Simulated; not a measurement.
# S4Cu2Sc2, r2SCAN +U: a self-consistent calculation at fixed positions

Program: an electronic-structure code (development build), plane waves with its own PAW datasets. The cell matches entry 1527295 of the Crystallography Open Database, at 0.992 times its volume per atom.

## Input

Lengths are in Å, energies in eV and positions fractional. Keys for the starting density, mixing and convergence are left out.

```yaml
crystal:
  lattice:
    - [3.7233304, 0.0, 0.0]
    - [-3.7233304, 6.44899215, 0.0]
    - [0.0, 0.0, 6.08171557]
  atoms:
    - { symbol: S, position: [0.3333, 0.33335, 0.776] }
    - { symbol: S, position: [0.3333, 0.83335, 0.776] }
    - { symbol: S, position: [0.6667, 0.16665, 0.2542] }
    - { symbol: S, position: [0.6667, 0.66665, 0.2542] }
    - { symbol: Cu, position: [0.3333, 0.33335, 0.4126] }
    - { symbol: Cu, position: [0.3333, 0.83335, 0.4126] }
    - { symbol: Sc, position: [0.0, 0.0, 0.0] }
    - { symbol: Sc, position: [0.0, 0.5, 0.0] }
kpoints:
  mp_grid: { grid: [6, 3, 3], shift: [0.0, 0.0, 0.5] }
magnetization:
  spin_polarized: false
scf:
  occupations: { method: cold, width: 0.0442 }
hamiltonian:
  pseudopotentials: { kind: paw }
  xc: r2scan
  hubbard: { projectors: atomic, sites: [{ species: Cu, l: d, u_eff: 4.87 }] }
basis:
  ecutwfc: 500
```

## Result

- Free energy: -21178.2209 eV per cell, -2647.2776 eV per atom (its zero depends on the PAW datasets)
- Energy extrapolated to zero smearing: -21178.2209 eV per cell
- Valence electrons: 84
- k-points at the start of the run: 28
- Spin: not polarised

Electrons near each atom are the smooth valence density's integral over a sphere (radii in Å: S 1.32, Cu 1.40, Sc 1.40). The spheres may overlap, only waves up to 11 Å⁻¹ are summed, and the values aren't ionic charges.

| Atom | Electrons |
|---|---|
| S 1 | 5.53 |
| S 2 | 5.53 |
| S 3 | 5.54 |
| S 4 | 5.54 |
| Cu 5 | 18.78 |
| Cu 6 | 18.78 |
| Sc 7 | 9.54 |
| Sc 8 | 9.54 |

Eigenvalues of the Hubbard occupation matrices (for one spin):

- Cu 5 3d: 0.98 0.99 0.99 0.99 0.99
- Cu 6 3d: 0.98 0.99 0.99 0.99 0.99

Long-wave Fourier components of the smooth valence density, as its integral over the cell times exp(-iG·r), in electrons:

| h k l | d, Å | Re | Im |
|---|---|---|---|
| 0 0 1 | 6.082 | -10.3 | -18.4 |
| 1 0 0 | 3.224 | -7.83 | -26.1 |
| 1 -2 0 | 3.224 | -7.85 | 26.1 |
| 0 2 0 | 3.224 | -7.83 | 26.1 |
| 0 0 2 | 3.041 | 15.5 | 28.2 |
| 1 0 1 | 2.849 | 19.1 | 27.7 |
| 1 0 -1 | 2.849 | 28.3 | 12.8 |
| 1 -2 1 | 2.849 | 28.3 | -12.8 |
| 1 -2 -1 | 2.849 | 19.1 | -27.7 |
| 0 2 1 | 2.849 | 28.3 | -12.8 |
| 0 2 -1 | 2.849 | 19.1 | -27.7 |
| 1 0 2 | 2.212 | 25.9 | -21.3 |
| 1 0 -2 | 2.212 | -13.8 | 1.59 |
| 1 -2 2 | 2.212 | -13.8 | -1.61 |

This state isn't known to be the ground state.
